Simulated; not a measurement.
# LaHf3Cu2, r2SCAN: a self-consistent calculation at fixed positions

Program: an electronic-structure code (development build), plane waves with its own PAW datasets. The cell is a crystal's, with a point defect. It was generated, and needn't be a real material.

## Input

Lengths are in Å, energies in eV and positions fractional. Keys for the starting density, mixing and convergence are left out.

```yaml
crystal:
  lattice:
    - [-0.029255, 6.793649, -0.099292]
    - [3.289117, -0.014628, -0.020452]
    - [1.673165, 1.778293, -5.843118]
  atoms:
    - { symbol: La, position: [0.168638, 0.339249, 0.316428] }
    - { symbol: Hf, position: [0.673716, 0.326033, 0.320212] }
    - { symbol: Hf, position: [0.325299, 0.678605, 0.670751] }
    - { symbol: Hf, position: [0.820264, 0.641151, 0.687857] }
    - { symbol: Cu, position: [0.999741, 0.997979, 0.997263] }
    - { symbol: Cu, position: [0.501421, 0.997378, 6.4e-05] }
kpoints:
  mp_grid: { grid: [3, 6, 3], shift: [0.0, 0.5, 0.0] }
magnetization:
  spin_polarized: false
scf:
  occupations: { method: fermi_dirac }
  lower_state_search: "off"
hamiltonian:
  pseudopotentials: { kind: paw }
  xc: r2scan
basis:
  ecutwfc: 500
```

## Result

- Free energy: -66725.5978 eV per cell, -11120.9330 eV per atom (its zero depends on the PAW datasets)
- Energy extrapolated to zero smearing: -66725.5399 eV per cell
- Valence electrons: 127
- k-points at the start of the run: 27
- Spin: not polarised

Electrons near each atom are the smooth valence density's integral over a sphere (radii in Å: La 1.40, Hf 1.40, Cu 1.40). The spheres may overlap, only waves up to 11 Å⁻¹ are summed, and the values aren't ionic charges.

| Atom | Electrons |
|---|---|
| La 1 | 8.45 |
| Hf 2 | 23.82 |
| Hf 3 | 23.85 |
| Hf 4 | 23.81 |
| Cu 5 | 18.44 |
| Cu 6 | 18.42 |

Long-wave Fourier components of the smooth valence density, as its integral over the cell times exp(-iG·r), in electrons:

| h k l | d, Å | Re | Im |
|---|---|---|---|
| 1 0 0 | 6.467 | -7.30 | 13.8 |
| 0 0 1 | 5.806 | 2.21 | 13.5 |
| 1 0 1 | 5.182 | 14.7 | 2.29 |
| 1 0 -1 | 3.782 | -6.44 | -9.67 |
| 2 0 1 | 3.285 | 2.10 | -12.9 |
| 2 0 0 | 3.233 | -4.71 | 9.81 |
| 0 1 1 | 3.175 | -2.40 | -11.8 |
| 0 1 0 | 3.154 | 0.33 | 10.9 |
| 1 0 2 | 3.017 | -8.49 | -12.8 |
| 1 -1 0 | 2.947 | -11.0 | -12.2 |
| 1 1 1 | 2.935 | -3.21 | -10.2 |
| 0 0 2 | 2.903 | -5.61 | -9.85 |
| 1 -1 -1 | 2.772 | 12.5 | -1.02 |
| 1 1 0 | 2.734 | 13.3 | -3.99 |

This state isn't known to be the ground state.
